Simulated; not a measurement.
# HfIr4Sn, r2SCAN: a self-consistent calculation at fixed positions

Program: an electronic-structure code (development build), plane waves with its own PAW datasets. The cell is a known structure type with other elements put in, at an estimated volume. It was generated, and needn't be a real material.

## Input

Lengths are in Å, energies in eV and positions fractional. Keys for the starting density, mixing and convergence are left out.

```yaml
crystal:
  lattice:
    - [0.0, 3.65430316, 3.65430316]
    - [3.65430316, 0.0, 3.65430316]
    - [3.65430316, 3.65430316, 0.0]
  atoms:
    - { symbol: Hf, position: [0.0, 0.0, 0.0] }
    - { symbol: Ir, position: [0.623, 0.623, 0.623] }
    - { symbol: Ir, position: [0.131, 0.623, 0.623] }
    - { symbol: Ir, position: [0.623, 0.623, 0.131] }
    - { symbol: Ir, position: [0.623, 0.131, 0.623] }
    - { symbol: Sn, position: [0.25, 0.25, 0.25] }
kpoints:
  mp_grid: { grid: [4, 4, 4], shift: [0.0, 0.0, 0.0] }
magnetization:
  spin_polarized: false
scf:
  occupations: { method: fermi_dirac }
  lower_state_search: "off"
hamiltonian:
  pseudopotentials: { kind: paw }
  xc: r2scan
basis:
  ecutwfc: 500
```

## Result

- Free energy: -69567.9893 eV per cell, -11594.6649 eV per atom (its zero depends on the PAW datasets)
- Energy extrapolated to zero smearing: -69567.9321 eV per cell
- Valence electrons: 108
- k-points at the start of the run: 8
- Spin: not polarised

Electrons near each atom are the smooth valence density's integral over a sphere (radii in Å: Hf 1.40, Ir 1.40, Sn 1.40). The spheres may overlap, only waves up to 11 Å⁻¹ are summed, and the values aren't ionic charges.

| Atom | Electrons |
|---|---|
| Hf 1 | 23.86 |
| Ir 2 | 16.39 |
| Ir 3 | 16.39 |
| Ir 4 | 16.39 |
| Ir 5 | 16.39 |
| Sn 6 | 12.27 |

Long-wave Fourier components of the smooth valence density, as its integral over the cell times exp(-iG·r), in electrons:

| h k l | d, Å | Re | Im |
|---|---|---|---|
| 0 1 0 | 4.220 | 1.89 | 7.22 |
| 1 0 0 | 4.220 | 1.89 | 7.22 |
| 1 1 1 | 4.220 | 1.89 | -7.22 |
| 0 0 1 | 4.220 | 1.89 | 7.22 |
| 0 1 1 | 3.654 | 11.2 | 0.00 |
| 1 0 1 | 3.654 | 11.2 | 0.00 |
| 1 1 0 | 3.654 | 11.2 | 0.00 |
| 1 1 2 | 2.584 | 22.5 | 0.00 |
| 1 -1 0 | 2.584 | 22.5 | 0.00 |
| 0 1 -1 | 2.584 | 22.5 | 0.00 |
| 1 0 -1 | 2.584 | 22.5 | 0.00 |
| 1 2 1 | 2.584 | 22.5 | 0.00 |
| 2 1 1 | 2.584 | 22.5 | 0.00 |
| 0 1 2 | 2.204 | 22.8 | 15.6 |

This state isn't known to be the ground state.
